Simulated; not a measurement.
# BePd, a composed functional +U: a self-consistent calculation at fixed positions

Program: an electronic-structure code (development build), plane waves with its own PAW datasets. The cell is a known structure type with other elements put in, then strained and with its atoms displaced. It was generated, and needn't be a real material.

## Input

Lengths are in Å, energies in eV and positions fractional. Keys for the starting density, mixing and convergence are left out.

```yaml
crystal:
  lattice:
    - [2.628897, -0.002437, 0.023381]
    - [-0.002437, 2.537078, -0.021678]
    - [0.028041, -0.025999, 3.011613]
  atoms:
    - { symbol: Be, position: [0.988521, 0.999097, 0.99214] }
    - { symbol: Pd, position: [0.481175, 0.510137, 0.497059] }
kpoints:
  mp_grid: { grid: [7, 7, 6], shift: [0.5, 0.5, 0.5] }
magnetization:
  spin_polarized: false
scf:
  occupations: { method: methfessel_paxton, width: 0.2862 }
  lower_state_search: "off"
hamiltonian:
  pseudopotentials: { kind: paw }
  xc: { exchange: { slater: 0.13, rpw86: 0.87 }, correlation: lyp }
  hubbard:
    projectors: all-electron-ortho-atomic
    sites: [{ species: Pd, l: d, u: 1.89, j: 0.61 }]
basis:
  ecutwfc: 420
```

## Result

- Free energy: -7078.9540 eV per cell, -3539.4770 eV per atom (its zero depends on the PAW datasets)
- Energy extrapolated to zero smearing: -7078.9535 eV per cell
- Valence electrons: 20
- k-points at the start of the run: 147
- Spin: not polarised

Electrons near each atom are the smooth valence density's integral over a sphere (radii in Å: Be 1.31, Pd 1.40). The spheres may overlap, only waves up to 11 Å⁻¹ are summed, and the values aren't ionic charges.

| Atom | Electrons |
|---|---|
| Be 1 | 2.53 |
| Pd 2 | 17.90 |

Eigenvalues of the Hubbard occupation matrices (for one spin):

- Pd 2 4d: 0.95 0.96 0.96 0.97 0.98

Long-wave Fourier components of the smooth valence density, as its integral over the cell times exp(-iG·r), in electrons:

| h k l | d, Å | Re | Im |
|---|---|---|---|
| 0 0 1 | 3.011 | -11.1 | -0.18 |
| 1 0 0 | 2.629 | -9.90 | -1.20 |
| 0 1 0 | 2.537 | -9.63 | 0.65 |
| 1 0 1 | 1.998 | 7.36 | 1.01 |
| 1 0 -1 | 1.962 | 7.17 | 0.71 |
| 0 1 -1 | 1.957 | 7.14 | -0.59 |
| 0 1 1 | 1.924 | 6.95 | -0.31 |
| 1 -1 0 | 1.827 | 6.26 | 1.15 |
| 1 1 0 | 1.824 | 6.34 | 0.35 |
| 1 -1 1 | 1.579 | -4.73 | -0.96 |
| 1 1 1 | 1.560 | -4.68 | -0.34 |
| 1 1 -1 | 1.560 | -4.69 | -0.17 |
| 1 -1 -1 | 1.545 | -4.53 | -0.74 |
| 0 0 2 | 1.506 | 4.15 | 0.15 |

This state isn't known to be the ground state.
